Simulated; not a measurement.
# ZnIn2Te4, r2SCAN with spin-orbit coupling: a self-consistent calculation at fixed positions

Program: an electronic-structure code (development build), plane waves with its own PAW datasets. The cell is a crystal's, with a point defect. It was generated, and needn't be a real material.

## Input

Lengths are in Å, energies in eV and positions fractional. Keys for the starting density, mixing and convergence are left out.

```yaml
crystal:
  lattice:
    - [0.011092, 6.157736, 0.009161]
    - [6.157452, 0.011092, 0.002921]
    - [3.081353, 3.07526, -6.142918]
  atoms:
    - { symbol: Zn, position: [0.007256, 0.989368, 0.007275] }
    - { symbol: In, position: [0.515159, 0.496252, 0.980524] }
    - { symbol: Te, position: [0.756063, 0.237467, 0.518069] }
    - { symbol: Te, position: [0.369605, 0.386771, 0.729715] }
    - { symbol: Te, position: [0.598931, 0.103348, 0.26403] }
    - { symbol: Te, position: [0.893957, 0.866908, 0.729351] }
    - { symbol: In, position: [0.130104, 0.631767, 0.262881] }
kpoints:
  mp_grid: { grid: [3, 3, 3], shift: [0.5, 0.5, 0.5] }
magnetization:
  noncollinear: true
  spin_orbit: true
scf:
  occupations: { method: gaussian, width: 0.0697 }
hamiltonian:
  pseudopotentials: { kind: paw_fr }
  xc: r2scan
basis:
  ecutwfc: 500
```

## Result

- Free energy: -42459.9256 eV per cell, -6065.7037 eV per atom (its zero depends on the PAW datasets)
- Energy extrapolated to zero smearing: -42459.9203 eV per cell
- Valence electrons: 102
- k-points at the start of the run: 14
- Spin: spinor wavefunctions, with every site's spin moment under 0.01 μB

Electrons near each atom are the smooth valence density's integral over a sphere (radii in Å: Zn 1.40, In 1.40, Te 1.40). The spheres may overlap, only waves up to 11 Å⁻¹ are summed, and the values aren't ionic charges.

| Atom | Electrons |
|---|---|
| Zn 1 | 11.14 |
| In 2 | 11.59 |
| Te 3 | 14.26 |
| Te 4 | 14.18 |
| Te 5 | 14.16 |
| Te 6 | 14.22 |
| In 7 | 11.46 |

Long-wave Fourier components of the smooth valence density, as the integral over the cell of the density times exp(-iG·r), in electrons:

| h k l | d, Å | Re | Im |
|---|---|---|---|
| 0 0 1 | 6.149 | 2.60 | 4.77 |
| 1 0 0 | 5.513 | -1.77 | 12.1 |
| 0 1 0 | 5.508 | 3.12 | -11.6 |
| 0 1 1 | 5.504 | -1.11 | 7.24 |
| 1 0 1 | 5.500 | -0.59 | -9.33 |
| 1 1 1 | 4.362 | 5.04 | 0.42 |
| 1 -1 0 | 4.346 | 9.64 | -2.05 |
| 1 1 0 | 3.562 | 27.1 | 40.3 |
| 1 1 2 | 3.553 | 31.7 | -41.3 |
| 1 -1 -1 | 3.552 | 26.8 | -42.8 |
| 1 -1 1 | 3.547 | 27.1 | 36.5 |
| 1 0 -1 | 3.417 | 0.57 | -12.2 |
| 0 1 -1 | 3.414 | -0.47 | 15.5 |
| 0 1 2 | 3.411 | -1.86 | -12.6 |

This state isn't known to be the ground state.
